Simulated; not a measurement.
# AgCa, r2SCAN: a self-consistent calculation at fixed positions

Program: an electronic-structure code (development build), plane waves with its own PAW datasets. The system is an isolated atom, molecule or cluster in a periodic box.

## Input

Lengths are in Å, energies in eV and positions fractional. Keys for the starting density, mixing and convergence are left out.

```yaml
crystal:
  lattice:
    - [13.981437, 0.0, 0.0]
    - [0.0, 10.248955, 0.0]
    - [0.0, 0.0, 14.473344]
  atoms:
    - { symbol: Ag, position: [0.083601, 0.239969, 0.274396] }
    - { symbol: Ca, position: [0.289069, 0.070294, 0.102009] }
kpoints:
  mp_grid: { grid: [1, 1, 1], shift: [0.0, 0.0, 0.0] }
magnetization:
  spin_polarized: false
scf:
  occupations: { method: fermi_dirac, width: 0.0382 }
  lower_state_search: "off"
hamiltonian:
  pseudopotentials: { kind: paw }
  xc: r2scan
basis:
  ecutwfc: 500
```

## Result

- Free energy: -9420.9859 eV per cell, -4710.4930 eV per atom (its zero depends on the PAW datasets)
- Energy extrapolated to zero smearing: -9420.9594 eV per cell
- Valence electrons: 29
- k-points at the start of the run: 1
- Spin: not polarised

Electrons near each atom are the smooth valence density's integral over a sphere (radii in Å: Ag 1.40, Ca 1.40). The spheres may overlap, only waves up to 11 Å⁻¹ are summed, and the values aren't ionic charges.

| Atom | Electrons |
|---|---|
| Ag 1 | 17.84 |
| Ca 2 | 8.16 |

Long-wave Fourier components of the smooth valence density, as its integral over the cell times exp(-iG·r), in electrons:

| h k l | d, Å | Re | Im |
|---|---|---|---|
| 0 0 1 | 14.473 | 4.69 | -24.2 |
| 1 0 0 | 13.981 | 14.0 | -18.5 |
| 0 1 0 | 10.249 | 9.36 | -22.3 |
| 1 0 1 | 10.056 | -18.5 | -20.0 |
| 1 0 -1 | 10.056 | 10.2 | 8.82 |
| 0 1 1 | 8.364 | -13.9 | -6.13 |
| 0 1 -1 | 8.364 | 26.2 | 5.59 |
| 1 1 0 | 8.266 | -13.6 | -22.8 |
| 1 -1 0 | 8.266 | 11.8 | 6.44 |
| 0 0 2 | 7.237 | -14.5 | -2.81 |
| 1 1 1 | 7.178 | -22.6 | 8.16 |
| 1 1 -1 | 7.178 | 16.4 | -13.8 |
| 1 -1 1 | 7.178 | 9.38 | -19.6 |
| 1 -1 -1 | 7.178 | -9.76 | 1.96 |

This state isn't known to be the ground state.
